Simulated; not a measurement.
# S7P2Hg2, r2SCAN: a self-consistent calculation at fixed positions

Program: an electronic-structure code (development build), plane waves with its own PAW datasets. The cell is strained, with displaced atoms. It was generated, and needn't be a real material.

## Input

Lengths are in Å, energies in eV and positions fractional. Keys for the starting density, mixing and convergence are left out.

```yaml
crystal:
  lattice:
    - [0.031977, 5.814064, -0.077367]
    - [5.316331, -2.87716, -0.05411]
    - [2.038791, 0.115508, -7.69728]
  atoms:
    - { symbol: S, position: [0.761941, 0.042671, 0.765063] }
    - { symbol: S, position: [0.766742, 0.975616, 0.222769] }
    - { symbol: S, position: [0.637148, 0.534535, 0.611939] }
    - { symbol: S, position: [0.117744, 0.486653, 0.364559] }
    - { symbol: P, position: [0.925317, 0.826038, 0.70643] }
    - { symbol: P, position: [0.100915, 0.164945, 0.282865] }
    - { symbol: Hg, position: [0.23431, 0.4287, 0.793884] }
    - { symbol: Hg, position: [0.801102, 0.582654, 0.174781] }
    - { symbol: S, position: [0.104703, 0.697319, 0.890229] }
    - { symbol: S, position: [0.366908, 0.239133, 0.097954] }
    - { symbol: S, position: [0.20033, 0.987614, 0.500286] }
kpoints:
  mp_grid: { grid: [4, 4, 3], shift: [0.0, 0.0, 0.0] }
magnetization:
  spin_polarized: false
scf:
  occupations: { method: tetrahedron }
  lower_state_search: "off"
hamiltonian:
  pseudopotentials: { kind: paw }
  xc: r2scan
basis:
  ecutwfc: 500
```

## Result

- Free energy: -35515.9706 eV per cell, -3228.7246 eV per atom (its zero depends on the PAW datasets)
- Valence electrons: 92
- k-points at the start of the run: 26
- Spin: not polarised

Electrons near each atom are the smooth valence density's integral over a sphere (radii in Å: S 1.32, P 1.39, Hg 1.40). The spheres may overlap, only waves up to 11 Å⁻¹ are summed, and the values aren't ionic charges.

| Atom | Electrons |
|---|---|
| S 1 | 5.35 |
| S 2 | 5.62 |
| S 3 | 5.42 |
| S 4 | 5.32 |
| P 5 | 5.66 |
| P 6 | 5.98 |
| Hg 7 | 18.66 |
| Hg 8 | 18.54 |
| S 9 | 5.59 |
| S 10 | 5.61 |
| S 11 | 5.73 |

Long-wave Fourier components of the smooth valence density, as the integral over the cell of the density times exp(-iG·r), in electrons:

| h k l | d, Å | Re | Im |
|---|---|---|---|
| 0 0 1 | 7.659 | 8.32 | 1.05 |
| 0 1 0 | 5.131 | -23.0 | 1.33 |
| 1 0 0 | 5.065 | 15.6 | -2.06 |
| 1 -1 0 | 5.050 | 15.8 | -1.78 |
| 0 1 1 | 4.929 | -4.68 | -1.94 |
| 1 0 1 | 4.570 | 21.9 | -0.81 |
| 1 -1 -1 | 4.449 | 21.7 | -2.76 |
| 1 -1 1 | 4.016 | -20.9 | -1.31 |
| 1 0 -1 | 3.948 | -19.6 | 5.39 |
| 0 0 2 | 3.829 | -26.9 | -4.98 |
| 0 1 -1 | 3.809 | -13.1 | 2.49 |
| 0 1 2 | 3.571 | 18.7 | 2.79 |
| 1 0 2 | 3.317 | 15.6 | 0.53 |
| 1 -1 -2 | 3.229 | 14.8 | -3.73 |

This state isn't known to be the ground state.
